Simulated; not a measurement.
# Tl5Tb, r2SCAN: a self-consistent calculation at fixed positions

Program: an electronic-structure code (development build), plane waves with its own PAW datasets. The cell is a known structure type with other elements put in, then strained and with its atoms displaced. It was generated, and needn't be a real material.

## Input

Lengths are in Å, energies in eV and positions fractional. Keys for the starting density, mixing and convergence are left out.

```yaml
crystal:
  lattice:
    - [3.163838, 5.538323, 0.075468]
    - [-3.105465, 5.504621, 0.147878]
    - [-0.058622, 0.104395, 5.055194]
  atoms:
    - { symbol: Tl, position: [0.349227, 0.336504, 0.996555] }
    - { symbol: Tl, position: [0.666012, 0.674347, 0.995926] }
    - { symbol: Tl, position: [0.504119, 0.500255, 0.499448] }
    - { symbol: Tl, position: [0.484486, 0.003311, 0.49748] }
    - { symbol: Tl, position: [0.01304, 0.482983, 0.499169] }
    - { symbol: Tb, position: [0.990311, 0.000962, 0.025324] }
kpoints:
  mp_grid: { grid: [4, 4, 4], shift: [0.0, 0.0, 0.0] }
magnetization:
  spin_polarized: false
scf:
  occupations: { method: fermi_dirac }
  lower_state_search: standard
hamiltonian:
  pseudopotentials: { kind: paw }
  xc: r2scan
basis:
  ecutwfc: 500
```

## Result

- Free energy: -67243.8368 eV per cell, -11207.3061 eV per atom (its zero depends on the PAW datasets)
- Energy extrapolated to zero smearing: -67243.7048 eV per cell
- Valence electrons: 84
- k-points at the start of the run: 36
- Spin: not polarised

Electrons near each atom are the smooth valence density's integral over a sphere (radii in Å: Tl 1.40, Tb 1.40). The spheres may overlap, only waves up to 11 Å⁻¹ are summed, and the values aren't ionic charges.

| Atom | Electrons |
|---|---|
| Tl 1 | 11.36 |
| Tl 2 | 11.35 |
| Tl 3 | 11.37 |
| Tl 4 | 11.38 |
| Tl 5 | 11.37 |
| Tb 6 | 16.66 |

Long-wave Fourier components of the smooth valence density, as its integral over the cell times exp(-iG·r), in electrons:

| h k l | d, Å | Re | Im |
|---|---|---|---|
| 1 1 0 | 5.518 | -4.64 | 0.32 |
| 1 0 0 | 5.477 | -6.27 | -0.09 |
| 0 1 0 | 5.424 | -5.00 | -1.06 |
| 0 0 1 | 5.051 | 4.89 | -2.21 |
| 1 1 1 | 3.804 | 14.0 | 0.33 |
| 0 1 1 | 3.773 | 13.3 | -1.12 |
| 1 0 -1 | 3.713 | 12.3 | 4.75 |
| 1 0 1 | 3.713 | 12.4 | 0.33 |
| 1 1 -1 | 3.652 | 13.4 | 4.58 |
| 0 1 -1 | 3.624 | 13.1 | 3.57 |
| 2 1 0 | 3.188 | 19.0 | 1.58 |
| 1 2 0 | 3.157 | 19.0 | -0.35 |
| 1 -1 0 | 3.134 | 19.2 | 0.93 |
| 2 2 0 | 2.759 | 22.6 | 3.26 |

This state isn't known to be the ground state.
